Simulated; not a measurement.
# Br2CuAg, a composed functional: a self-consistent calculation at fixed positions

Program: an electronic-structure code (development build), plane waves with its own PAW datasets. The cell is a known structure type with other elements put in, then strained and with its atoms displaced. It was generated, and needn't be a real material.

## Input

Lengths are in Å, energies in eV and positions fractional. Keys for the starting density, mixing and convergence are left out.

```yaml
crystal:
  lattice:
    - [3.02248, 0.004045, -0.000394]
    - [0.005251, 3.943481, -0.007605]
    - [-0.000867, -0.012909, 6.641223]
  atoms:
    - { symbol: Br, position: [0.511188, 0.450087, 0.772729] }
    - { symbol: Cu, position: [0.512854, 0.032267, 0.573262] }
    - { symbol: Ag, position: [0.973923, 0.483386, 0.421092] }
    - { symbol: Br, position: [0.978911, 0.887878, 0.240449] }
kpoints:
  mp_grid: { grid: [6, 5, 3], shift: [0.0, 0.0, 0.0] }
magnetization:
  spin_polarized: false
scf:
  occupations: { method: gaussian, width: 0.2945 }
  lower_state_search: "off"
hamiltonian:
  pseudopotentials: { kind: paw }
  xc: { exchange: r2scan, correlation: pbesol }
basis:
  ecutwfc: 500
```

## Result

- Free energy: -19844.0659 eV per cell, -4961.0165 eV per atom (its zero depends on the PAW datasets)
- Energy extrapolated to zero smearing: -19844.0658 eV per cell
- Valence electrons: 52
- k-points at the start of the run: 46
- Spin: not polarised

Electrons near each atom are the smooth valence density's integral over a sphere (radii in Å: Br 1.40, Cu 1.40, Ag 1.40). The spheres may overlap, only waves up to 11 Å⁻¹ are summed, and the values aren't ionic charges.

| Atom | Electrons |
|---|---|
| Br 1 | 6.43 |
| Cu 2 | 18.83 |
| Ag 3 | 18.75 |
| Br 4 | 6.92 |

Long-wave Fourier components of the smooth valence density, as its integral over the cell times exp(-iG·r), in electrons:

| h k l | d, Å | Re | Im |
|---|---|---|---|
| 0 0 1 | 6.641 | -29.9 | -0.34 |
| 0 1 0 | 3.943 | 0.26 | -3.40 |
| 0 1 -1 | 3.397 | -5.84 | -3.12 |
| 0 1 1 | 3.385 | 2.28 | 11.1 |
| 0 0 2 | 3.321 | 9.89 | -0.25 |
| 1 0 0 | 3.022 | -2.07 | 3.85 |
| 1 0 -1 | 2.751 | 1.50 | 13.8 |
| 1 0 1 | 2.751 | 2.63 | -19.2 |
| 0 1 -2 | 2.545 | 3.16 | 17.4 |
| 0 1 2 | 2.535 | 1.36 | -23.3 |
| 1 1 0 | 2.402 | -19.8 | 2.59 |
| 1 -1 0 | 2.396 | -20.4 | -3.79 |
| 1 1 -1 | 2.261 | 21.4 | -0.36 |
| 1 1 1 | 2.257 | 17.1 | -1.29 |

This state isn't known to be the ground state.
